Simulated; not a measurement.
# Ga2Ca2, a composed functional: a self-consistent calculation at fixed positions

Program: an electronic-structure code (development build), plane waves with its own PAW datasets. The cell is a known structure type with other elements put in, at an estimated volume. It was generated, and needn't be a real material.

## Input

Lengths are in Å, energies in eV and positions fractional. Keys for the starting density, mixing and convergence are left out.

```yaml
crystal:
  lattice:
    - [-4.04194, 0.0, 0.0]
    - [0.0, -4.744886, 0.0]
    - [0.0, 2.372443, 5.579635]
  atoms:
    - { symbol: Ga, position: [0.75, 0.07, 0.14] }
    - { symbol: Ga, position: [0.25, 0.93, 0.86] }
    - { symbol: Ca, position: [0.75, 0.36, 0.72] }
    - { symbol: Ca, position: [0.25, 0.64, 0.28] }
kpoints:
  mp_grid: { grid: [3, 3, 2], shift: [0, 0, 0] }
magnetization:
  spin_polarized: false
scf:
  occupations: { method: cold, width: 0.0509 }
hamiltonian:
  pseudopotentials: { kind: paw }
  xc:
    exchange: pbe
    correlation: pbe
    exx: { coeff: 0.375, omega: 0.275 }
basis:
  ecutwfc: 420
```

## Result

The hybrid ran on the mesh above. Its free energy and density were then corrected to a 5×4×3 mesh, by adding the change that a PBE run showed between the two meshes.

- Free energy: -11205.1827 eV per cell, -2801.2957 eV per atom (its zero depends on the PAW datasets)
- Valence electrons: 46
- k-points at the start of the run: 8
- Spin: not polarised

Electrons near each atom are the smooth valence density's integral over a sphere (radii in Å: Ga 1.40, Ca 1.40). The spheres may overlap, only waves up to 11 Å⁻¹ are summed, and the values aren't ionic charges.

| Atom | Electrons |
|---|---|
| Ga 1 | 12.04 |
| Ga 2 | 12.04 |
| Ca 3 | 8.37 |
| Ca 4 | 8.37 |

Long-wave Fourier components of the smooth valence density, as its integral over the cell times exp(-iG·r), in electrons:

| h k l | d, Å | Re | Im |
|---|---|---|---|
| 0 0 1 | 5.580 | 11.7 | 0.00 |
| 0 1 0 | 4.367 | 10.4 | 0.00 |
| 0 1 -1 | 4.367 | 10.4 | 0.00 |
| 1 0 1 | 3.273 | 3.05 | 0.00 |
| 1 0 -1 | 3.273 | -3.05 | 0.00 |
| 1 1 0 | 2.966 | 16.2 | 0.00 |
| 1 1 -1 | 2.966 | -16.2 | 0.00 |
| 1 -1 0 | 2.966 | -16.2 | 0.00 |
| 1 -1 1 | 2.966 | 16.2 | 0.00 |
| 0 1 1 | 2.927 | 13.9 | 0.00 |
| 0 1 -2 | 2.927 | 13.9 | 0.00 |
| 0 0 2 | 2.790 | -13.1 | 0.00 |
| 0 2 -1 | 2.372 | 24.5 | 0.00 |
| 1 1 1 | 2.371 | 19.4 | 0.00 |

This state isn't known to be the ground state.
